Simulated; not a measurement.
# O4I2Ge2Ba2, a composed functional: a self-consistent calculation at fixed positions

Program: an electronic-structure code (development build), plane waves with its own PAW datasets. The cell is a known structure type with other elements put in, then strained and with its atoms displaced. It was generated, and needn't be a real material.

## Input

Lengths are in Å, energies in eV and positions fractional. Keys for the starting density, mixing and convergence are left out.

```yaml
crystal:
  lattice:
    - [5.625454, 0.005529, 0.027276]
    - [2.806319, -6.519244, 0.039811]
    - [-0.026248, 0.02173, -5.417722]
  atoms:
    - { symbol: O, position: [0.259622, 0.986014, 0.997891] }
    - { symbol: O, position: [0.729577, 0.997578, 0.539356] }
    - { symbol: O, position: [0.740378, 0.996862, 0.002202] }
    - { symbol: O, position: [0.281543, 0.990584, 0.494567] }
    - { symbol: I, position: [0.755759, 0.488704, 0.718883] }
    - { symbol: I, position: [0.257105, 0.4766, 0.276923] }
    - { symbol: Ge, position: [0.07498, 0.880073, 0.712514] }
    - { symbol: Ge, position: [0.919249, 0.12166, 0.246281] }
    - { symbol: Ba, position: [0.388428, 0.18989, 0.756967] }
    - { symbol: Ba, position: [0.616125, 0.814418, 0.244441] }
kpoints:
  mp_grid: { grid: [4, 3, 4], shift: [0.5, 0.5, 0.5] }
magnetization:
  spin_polarized: false
scf:
  occupations: { method: methfessel_paxton, width: 0.2024 }
  lower_state_search: "off"
hamiltonian:
  pseudopotentials: { kind: paw }
  xc:
    exchange: { pbe: { weight: 1.0, kappa: 0.851, mu: 0.2137 } }
    correlation: pbe
total_charge: 1
basis:
  ecutwfc: 420
```

## Result

- Free energy: -37769.6880 eV per cell, -3776.9688 eV per atom (its zero depends on the PAW datasets)
- Energy extrapolated to zero smearing: -37769.6807 eV per cell
- Valence electrons: 105
- k-points at the start of the run: 24
- Spin: not polarised

Electrons near each atom are the smooth valence density's integral over a sphere (radii in Å: O 0.95, I 1.40, Ge 1.40, Ba 1.40). The spheres may overlap, only waves up to 11 Å⁻¹ are summed, and the values aren't ionic charges.

| Atom | Electrons |
|---|---|
| O 1 | 5.61 |
| O 2 | 5.66 |
| O 3 | 5.66 |
| O 4 | 5.66 |
| I 5 | 15.00 |
| I 6 | 15.02 |
| Ge 7 | 12.72 |
| Ge 8 | 12.56 |
| Ba 9 | 7.75 |
| Ba 10 | 7.76 |

Long-wave Fourier components of the smooth valence density, as its integral over the cell times exp(-iG·r), in electrons:

| h k l | d, Å | Re | Im |
|---|---|---|---|
| 0 1 0 | 6.522 | 17.1 | -2.42 |
| 0 0 1 | 5.417 | -6.92 | 0.75 |
| 1 0 0 | 5.169 | 8.15 | 0.62 |
| 1 1 0 | 5.162 | 8.00 | 0.49 |
| 0 1 -1 | 4.184 | 8.82 | -2.07 |
| 0 1 1 | 4.151 | -2.40 | -0.54 |
| 1 1 -1 | 3.760 | -13.3 | -1.43 |
| 1 0 -1 | 3.751 | 7.07 | 0.37 |
| 1 0 1 | 3.729 | -9.57 | 1.60 |
| 1 1 1 | 3.715 | 10.8 | 0.95 |
| 1 -1 0 | 3.443 | 7.50 | 0.26 |
| 1 2 0 | 3.437 | 11.7 | 0.21 |
| 0 2 0 | 3.261 | 34.8 | 6.52 |
| 1 2 -1 | 2.918 | 42.5 | 1.42 |

This state isn't known to be the ground state.
